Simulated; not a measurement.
# HgBi2TaO4, r2SCAN: a self-consistent calculation at fixed positions

Program: an electronic-structure code (development build), plane waves with its own PAW datasets. The cell is a known structure type with other elements put in, then strained and with its atoms displaced. It was generated, and needn't be a real material.

## Input

Lengths are in Å, energies in eV and positions fractional. Keys for the starting density, mixing and convergence are left out.

```yaml
crystal:
  lattice:
    - [3.789154, 0.010809, 0.00021]
    - [0.010809, 3.773065, 0.003117]
    - [0.000484, 0.007193, 8.693098]
  atoms:
    - { symbol: Hg, position: [0.955865, 0.998377, 0.980851] }
    - { symbol: Bi, position: [0.521654, 0.557715, 0.725312] }
    - { symbol: Bi, position: [0.555704, 0.50948, 0.285953] }
    - { symbol: Ta, position: [0.974502, 0.983464, 0.501166] }
    - { symbol: O, position: [0.527648, 0.940936, 0.843727] }
    - { symbol: O, position: [0.012279, 0.476986, 0.835584] }
    - { symbol: O, position: [0.462236, 0.995443, 0.172838] }
    - { symbol: O, position: [0.980444, 0.501964, 0.155388] }
kpoints:
  mp_grid: { grid: [5, 5, 2], shift: [0.5, 0.0, 0.0] }
magnetization:
  spin_polarized: false
scf:
  occupations: { method: fermi_dirac }
  lower_state_search: "off"
hamiltonian:
  pseudopotentials: { kind: paw }
  xc: r2scan
basis:
  ecutwfc: 500
```

## Result

- Free energy: -50855.2428 eV per cell, -6356.9053 eV per atom (its zero depends on the PAW datasets)
- Energy extrapolated to zero smearing: -50855.1270 eV per cell
- Valence electrons: 87
- k-points at the start of the run: 26
- Spin: not polarised

Electrons near each atom are the smooth valence density's integral over a sphere (radii in Å: Hg 1.40, Bi 1.40, Ta 1.40, O 0.95). The spheres may overlap, only waves up to 11 Å⁻¹ are summed, and the values aren't ionic charges.

| Atom | Electrons |
|---|---|
| Hg 1 | 18.66 |
| Bi 2 | 13.45 |
| Bi 3 | 13.05 |
| Ta 4 | 10.83 |
| O 5 | 5.96 |
| O 6 | 5.74 |
| O 7 | 5.66 |
| O 8 | 5.70 |

Long-wave Fourier components of the smooth valence density, as its integral over the cell times exp(-iG·r), in electrons:

| h k l | d, Å | Re | Im |
|---|---|---|---|
| 0 0 1 | 8.693 | 13.9 | 2.35 |
| 0 0 2 | 4.346 | -4.69 | 5.17 |
| 1 0 0 | 3.789 | 3.68 | 9.84 |
| 0 1 0 | 3.773 | 3.79 | 6.29 |
| 1 0 1 | 3.474 | 10.1 | 3.12 |
| 1 0 -1 | 3.473 | 9.18 | 0.30 |
| 0 1 1 | 3.463 | 6.07 | 0.96 |
| 0 1 -1 | 3.459 | 12.8 | -2.08 |
| 0 0 3 | 2.898 | -4.11 | 4.18 |
| 1 0 2 | 2.856 | 28.5 | 2.43 |
| 1 0 -2 | 2.856 | 33.2 | 0.03 |
| 0 1 2 | 2.852 | 30.4 | -0.38 |
| 0 1 -2 | 2.847 | 30.6 | -4.52 |
| 1 1 0 | 2.681 | 12.1 | -3.98 |

This state isn't known to be the ground state.
